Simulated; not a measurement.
# Al6Ge6Zr, r2SCAN: a self-consistent calculation at fixed positions

Program: an electronic-structure code (development build), plane waves with its own PAW datasets. The cell is a known structure type with other elements put in, at an estimated volume. It was generated, and needn't be a real material.

## Input

Lengths are in Å, energies in eV and positions fractional. Keys for the starting density, mixing and convergence are left out.

```yaml
crystal:
  lattice:
    - [2.593991, 4.492921, 0.0]
    - [-2.593991, 4.492921, 0.0]
    - [0.0, 0.0, 8.176468]
  atoms:
    - { symbol: Al, position: [0.5, 0.5, 0.252] }
    - { symbol: Al, position: [0.5, 0.0, 0.252] }
    - { symbol: Al, position: [0.0, 0.5, 0.252] }
    - { symbol: Al, position: [0.0, 0.5, 0.748] }
    - { symbol: Al, position: [0.5, 0.0, 0.748] }
    - { symbol: Al, position: [0.5, 0.5, 0.748] }
    - { symbol: Ge, position: [0.3333, 0.3334, 0.5] }
    - { symbol: Ge, position: [0.6666, 0.6667, 0.5] }
    - { symbol: Zr, position: [0.0, 0.0, 0.5] }
    - { symbol: Ge, position: [0.0, 0.0, 0.163] }
    - { symbol: Ge, position: [0.0, 0.0, 0.837] }
    - { symbol: Ge, position: [0.3333, 0.3334, 0.0] }
    - { symbol: Ge, position: [0.6666, 0.6667, 0.0] }
kpoints:
  mp_grid: { grid: [4, 4, 3], shift: [0.0, 0.0, 0.5] }
magnetization:
  spin_polarized: false
scf:
  occupations: { method: fermi_dirac }
  lower_state_search: "off"
hamiltonian:
  pseudopotentials: { kind: paw }
  xc: r2scan
basis:
  ecutwfc: 500
```

## Result

- Free energy: -33250.6042 eV per cell, -2557.7388 eV per atom (its zero depends on the PAW datasets)
- Energy extrapolated to zero smearing: -33250.5230 eV per cell
- Valence electrons: 114
- k-points at the start of the run: 14
- Spin: not polarised

Electrons near each atom are the smooth valence density's integral over a sphere (radii in Å: Al 1.40, Ge 1.40, Zr 1.40). The spheres may overlap, only waves up to 11 Å⁻¹ are summed, and the values aren't ionic charges.

| Atom | Electrons |
|---|---|
| Al 1 | 2.63 |
| Al 2 | 2.63 |
| Al 3 | 2.63 |
| Al 4 | 2.63 |
| Al 5 | 2.63 |
| Al 6 | 2.63 |
| Ge 7 | 13.44 |
| Ge 8 | 13.44 |
| Zr 9 | 10.06 |
| Ge 10 | 13.13 |
| Ge 11 | 13.13 |
| Ge 12 | 13.22 |
| Ge 13 | 13.22 |

Long-wave Fourier components of the smooth valence density, as its integral over the cell times exp(-iG·r), in electrons:

| h k l | d, Å | Re | Im |
|---|---|---|---|
| 0 0 1 | 8.177 | 2.76 | 0.00 |
| 0 1 0 | 4.493 | 5.54 | 0.01 |
| 1 0 0 | 4.493 | 5.54 | -0.01 |
| 1 1 0 | 4.493 | 5.55 | 0.00 |
| 0 0 2 | 4.088 | 35.0 | 0.00 |
| 0 1 1 | 3.938 | 3.87 | 0.00 |
| 0 1 -1 | 3.938 | 3.87 | 0.00 |
| 1 0 1 | 3.938 | 3.87 | 0.00 |
| 1 0 -1 | 3.938 | 3.87 | 0.00 |
| 1 1 1 | 3.938 | 3.87 | 0.00 |
| 1 1 -1 | 3.938 | 3.87 | 0.00 |
| 0 1 2 | 3.024 | -21.4 | 0.01 |
| 0 1 -2 | 3.024 | -21.4 | 0.01 |
| 1 0 2 | 3.024 | -21.4 | -0.01 |

This state isn't known to be the ground state.
